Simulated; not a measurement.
# ZrCu2Se4, PBE: a self-consistent calculation at fixed positions

Program: an electronic-structure code (development build), plane waves with its own PAW datasets. The cell is a known structure type with other elements put in, then strained and with its atoms displaced. It was generated, and needn't be a real material.

## Input

Lengths are in Å, energies in eV and positions fractional. Keys for the starting density, mixing and convergence are left out.

```yaml
crystal:
  lattice:
    - [0.036404, 5.709031, 0.006266]
    - [5.711471, 0.036404, 0.044852]
    - [2.832463, 2.866923, -5.249975]
  atoms:
    - { symbol: Zr, position: [0.001628, 0.000198, 0.992099] }
    - { symbol: Cu, position: [0.008576, 0.451689, 0.005918], spin: 1.0 }
    - { symbol: Cu, position: [0.503857, 0.007525, 0.003276], spin: 1.0 }
    - { symbol: Se, position: [0.359841, 0.356113, 0.743383] }
    - { symbol: Se, position: [0.639212, 0.12525, 0.257243] }
    - { symbol: Se, position: [0.849313, 0.88082, 0.758424] }
    - { symbol: Se, position: [0.08627, 0.600338, 0.246133] }
kpoints:
  mp_grid: { grid: [4, 4, 4], shift: [0.0, 0.0, 0.0] }
magnetization:
  spin_polarized: true
scf:
  occupations: { method: fermi_dirac, width: 0.1085 }
hamiltonian:
  pseudopotentials: { kind: paw }
  xc: pbe
total_charge: 1
basis:
  ecutwfc: 420
```

## Result

- Free energy: -39319.3871 eV per cell, -5617.0553 eV per atom (its zero depends on the PAW datasets)
- Energy extrapolated to zero smearing: -39319.2679 eV per cell
- Valence electrons: 113
- k-points at the start of the run: 36
- Spin: collinear, with every site's spin moment under 0.01 μB

Electrons near each atom are the smooth valence density's integral over a sphere (radii in Å: Zr 1.40, Cu 1.40, Se 1.40). The spheres may overlap, only waves up to 11 Å⁻¹ are summed, and the values aren't ionic charges.

| Atom | Electrons |
|---|---|
| Zr 1 | 10.68 |
| Cu 2 | 18.87 |
| Cu 3 | 18.57 |
| Se 4 | 15.17 |
| Se 5 | 15.09 |
| Se 6 | 15.01 |
| Se 7 | 15.00 |

Long-wave Fourier components of the smooth valence density, as its integral over the cell times exp(-iG·r), in electrons:

| h k l | d, Å | Re | Im |
|---|---|---|---|
| 0 0 1 | 5.275 | 43.4 | -0.54 |
| 0 1 0 | 5.055 | 9.94 | -8.99 |
| 1 0 0 | 5.025 | 11.2 | 3.42 |
| 1 0 1 | 5.016 | 13.3 | -3.72 |
| 0 1 1 | 4.989 | 9.51 | -0.68 |
| 1 1 1 | 4.063 | -24.7 | -2.25 |
| 1 -1 0 | 4.012 | -23.4 | 7.44 |
| 1 1 0 | 3.239 | -30.2 | 41.5 |
| 1 -1 1 | 3.208 | -23.9 | 51.0 |
| 1 1 2 | 3.200 | -16.7 | -43.8 |
| 1 -1 -1 | 3.179 | -20.3 | -40.9 |
| 0 1 -1 | 3.016 | 7.20 | -6.74 |
| 1 0 -1 | 2.997 | 4.86 | 2.75 |
| 1 0 2 | 2.991 | 1.57 | -3.41 |

This state isn't known to be the ground state.
